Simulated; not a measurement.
# Si4Tm2, PBE: a self-consistent calculation at fixed positions

Program: an electronic-structure code (development build), plane waves with its own PAW datasets. The cell is strained, with displaced atoms. It was generated, and needn't be a real material.

## Input

Lengths are in Å, energies in eV and positions fractional. Keys for the starting density, mixing and convergence are left out.

```yaml
crystal:
  lattice:
    - [5.379502, 3.167374, -0.049701]
    - [-1.825609, 3.223565, -0.029691]
    - [-0.01083, -0.043363, 4.056354]
  atoms:
    - { symbol: Si, position: [0.122424, 0.483155, 0.482281] }
    - { symbol: Si, position: [0.667222, 0.993683, 0.493612] }
    - { symbol: Si, position: [0.337648, 0.067182, 0.506508] }
    - { symbol: Si, position: [0.813185, 0.517966, 0.50071] }
    - { symbol: Tm, position: [0.98641, 0.034709, 0.037458], spin: 2.0 }
    - { symbol: Tm, position: [0.474279, 0.511436, 0.001602], spin: -2.0 }
kpoints:
  mp_grid: { grid: [3, 5, 5], shift: [0.0, 0.0, 0.0] }
magnetization:
  spin_polarized: true
scf:
  occupations: { method: tetrahedron }
hamiltonian:
  pseudopotentials: { kind: paw }
  xc: pbe
basis:
  ecutwfc: 420
```

## Result

- Free energy: -28365.1568 eV per cell, -4727.5261 eV per atom (its zero depends on the PAW datasets)
- Valence electrons: 62
- k-points at the start of the run: 38
- Spin: collinear
- Total spin moment of the cell: about 0.0 μB

Electrons near each atom are the smooth valence density's integral over a sphere (radii in Å: Si 1.40, Tm 1.40). The spheres may overlap, only waves up to 11 Å⁻¹ are summed, and the values aren't ionic charges. The spin moments are the program's own, from other spheres that don't overlap.

| Atom | Electrons | Spin moment, μB |
|---|---|---|
| Si 1 | 4.34 | 0.00 |
| Si 2 | 4.41 | 0.00 |
| Si 3 | 4.15 | 0.00 |
| Si 4 | 4.55 | 0.00 |
| Tm 5 | 21.18 | 1.23 |
| Tm 6 | 21.11 | -1.25 |

Long-wave Fourier components of the smooth valence density, as its integral over the cell times exp(-iG·r), in electrons:

| h k l | d, Å | Re | Im |
|---|---|---|---|
| 1 0 0 | 6.241 | 0.47 | -0.84 |
| 0 0 1 | 4.056 | 27.9 | -4.71 |
| 0 1 0 | 3.704 | -0.52 | -3.26 |
| 1 0 -1 | 3.425 | -0.75 | 2.20 |
| 1 0 1 | 3.377 | -0.15 | -5.63 |
| 1 1 0 | 3.209 | 28.9 | -0.67 |
| 1 -1 0 | 3.162 | 29.3 | 8.24 |
| 2 0 0 | 3.121 | 29.1 | 7.55 |
| 0 1 -1 | 2.757 | 0.13 | 1.45 |
| 0 1 1 | 2.714 | -1.37 | -4.88 |
| 1 1 -1 | 2.543 | 29.9 | 2.82 |
| 1 -1 1 | 2.501 | 28.5 | 4.25 |
| 2 0 -1 | 2.492 | 26.9 | 10.2 |
| 1 1 1 | 2.490 | 28.5 | -3.87 |

This state isn't known to be the ground state. An open f shell has many self-consistent states, and a run often ends in a higher one.
